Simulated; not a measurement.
# PrHg, a composed functional: a self-consistent calculation at fixed positions

Program: an electronic-structure code (development build), plane waves with its own PAW datasets. The cell matches entry 1523854 of the Crystallography Open Database, at 1.004 times its volume per atom.

## Input

Lengths are in Å, energies in eV and positions fractional. Keys for the starting density, mixing and convergence are left out.

```yaml
crystal:
  lattice:
    - [3.80433695, 0.0, 0.0]
    - [0.0, 3.80433695, 0.0]
    - [0.0, 0.0, 3.80433695]
  atoms:
    - { symbol: Pr, position: [0.5, 0.5, 0.5] }
    - { symbol: Hg, position: [0.0, 0.0, 0.0] }
kpoints:
  mp_grid: { grid: [5, 5, 5], shift: [0.0, 0.0, 0.0] }
magnetization:
  spin_polarized: false
scf:
  occupations: { method: fermi_dirac }
  lower_state_search: "off"
hamiltonian:
  pseudopotentials: { kind: paw }
  xc: { exchange: { slater: 0.64, pbe: 0.36 }, correlation: lyp }
basis:
  ecutwfc: 420
```

## Result

- Free energy: -20320.9000 eV per cell, -10160.4500 eV per atom (its zero depends on the PAW datasets)
- Energy extrapolated to zero smearing: -20320.6449 eV per cell
- Valence electrons: 33
- k-points at the start of the run: 10
- Spin: not polarised

Electrons near each atom are the smooth valence density's integral over a sphere (radii in Å: Pr 1.40, Hg 1.40). The spheres may overlap, only waves up to 11 Å⁻¹ are summed, and the values aren't ionic charges.

| Atom | Electrons |
|---|---|
| Pr 1 | 10.40 |
| Hg 2 | 18.68 |

Long-wave Fourier components of the smooth valence density, as its integral over the cell times exp(-iG·r), in electrons:

| h k l | d, Å | Re | Im |
|---|---|---|---|
| 0 0 1 | 3.804 | 7.38 | 0.00 |
| 0 1 0 | 3.804 | 7.38 | 0.00 |
| 1 0 0 | 3.804 | 7.38 | 0.00 |
| 0 1 1 | 2.690 | 16.0 | 0.00 |
| 0 1 -1 | 2.690 | 16.0 | 0.00 |
| 1 0 1 | 2.690 | 16.0 | 0.00 |
| 1 0 -1 | 2.690 | 16.0 | 0.00 |
| 1 1 0 | 2.690 | 16.0 | 0.00 |
| 1 -1 0 | 2.690 | 16.0 | 0.00 |
| 1 1 1 | 2.196 | 5.56 | 0.00 |
| 1 1 -1 | 2.196 | 5.56 | 0.00 |
| 1 -1 1 | 2.196 | 5.56 | 0.00 |
| 1 -1 -1 | 2.196 | 5.56 | 0.00 |
| 0 0 2 | 1.902 | 9.15 | 0.00 |

This state isn't known to be the ground state.
